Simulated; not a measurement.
# NbF6Rb2, PBE: a self-consistent calculation at fixed positions

Program: an electronic-structure code (development build), plane waves with its own PAW datasets. The cell matches entry 4030277 of the Crystallography Open Database, at 0.987 times its volume per atom.

## Input

Lengths are in Å, energies in eV and positions fractional. Keys for the starting density, mixing and convergence are left out.

```yaml
crystal:
  lattice:
    - [3.022547, 5.235201, 0.0]
    - [-3.022547, 5.235201, 0.0]
    - [0.0, 0.0, 4.780194]
  atoms:
    - { symbol: Nb, position: [0.0, 0.0, 0.0] }
    - { symbol: F, position: [0.156, 0.688, 0.202] }
    - { symbol: F, position: [0.156, 0.156, 0.202] }
    - { symbol: F, position: [0.688, 0.156, 0.202] }
    - { symbol: F, position: [0.844, 0.312, 0.798] }
    - { symbol: F, position: [0.312, 0.844, 0.798] }
    - { symbol: F, position: [0.844, 0.844, 0.798] }
    - { symbol: Rb, position: [0.33333, 0.33334, 0.669] }
    - { symbol: Rb, position: [0.66667, 0.66666, 0.331] }
kpoints:
  mp_grid: { grid: [4, 4, 4], shift: [0.0, 0.0, 0.5] }
magnetization:
  spin_polarized: false
scf:
  occupations: { method: fermi_dirac }
  lower_state_search: "off"
hamiltonian:
  pseudopotentials: { kind: paw }
  xc: pbe
basis:
  ecutwfc: 420
```

## Result

- Free energy: -15946.4842 eV per cell, -1771.8316 eV per atom (its zero depends on the PAW datasets)
- Energy extrapolated to zero smearing: -15946.3676 eV per cell
- Valence electrons: 73
- k-points at the start of the run: 10
- Spin: not polarised

Electrons near each atom are the smooth valence density's integral over a sphere (radii in Å: Nb 1.40, F 0.96, Rb 1.40). The spheres may overlap, only waves up to 11 Å⁻¹ are summed, and the values aren't ionic charges.

| Atom | Electrons |
|---|---|
| Nb 1 | 12.69 |
| F 2 | 6.77 |
| F 3 | 6.77 |
| F 4 | 6.77 |
| F 5 | 6.77 |
| F 6 | 6.77 |
| F 7 | 6.77 |
| Rb 8 | 7.45 |
| Rb 9 | 7.45 |

Long-wave Fourier components of the smooth valence density, as its integral over the cell times exp(-iG·r), in electrons:

| h k l | d, Å | Re | Im |
|---|---|---|---|
| 0 1 0 | 5.235 | 12.9 | 0.00 |
| 1 0 0 | 5.235 | 12.9 | 0.00 |
| 1 1 0 | 5.235 | 12.9 | 0.00 |
| 0 0 1 | 4.780 | 14.8 | 0.00 |
| 0 1 1 | 3.530 | 12.0 | 0.00 |
| 0 1 -1 | 3.530 | 13.5 | 0.00 |
| 1 0 1 | 3.530 | 12.0 | 0.00 |
| 1 0 -1 | 3.530 | 13.5 | 0.00 |
| 1 1 1 | 3.530 | 13.5 | 0.00 |
| 1 1 -1 | 3.530 | 12.0 | 0.00 |
| 1 2 0 | 3.022 | 4.62 | 0.00 |
| 1 -1 0 | 3.022 | 4.62 | 0.00 |
| 2 1 0 | 3.022 | 4.62 | 0.00 |
| 0 2 0 | 2.618 | -12.6 | 0.00 |

This state isn't known to be the ground state.
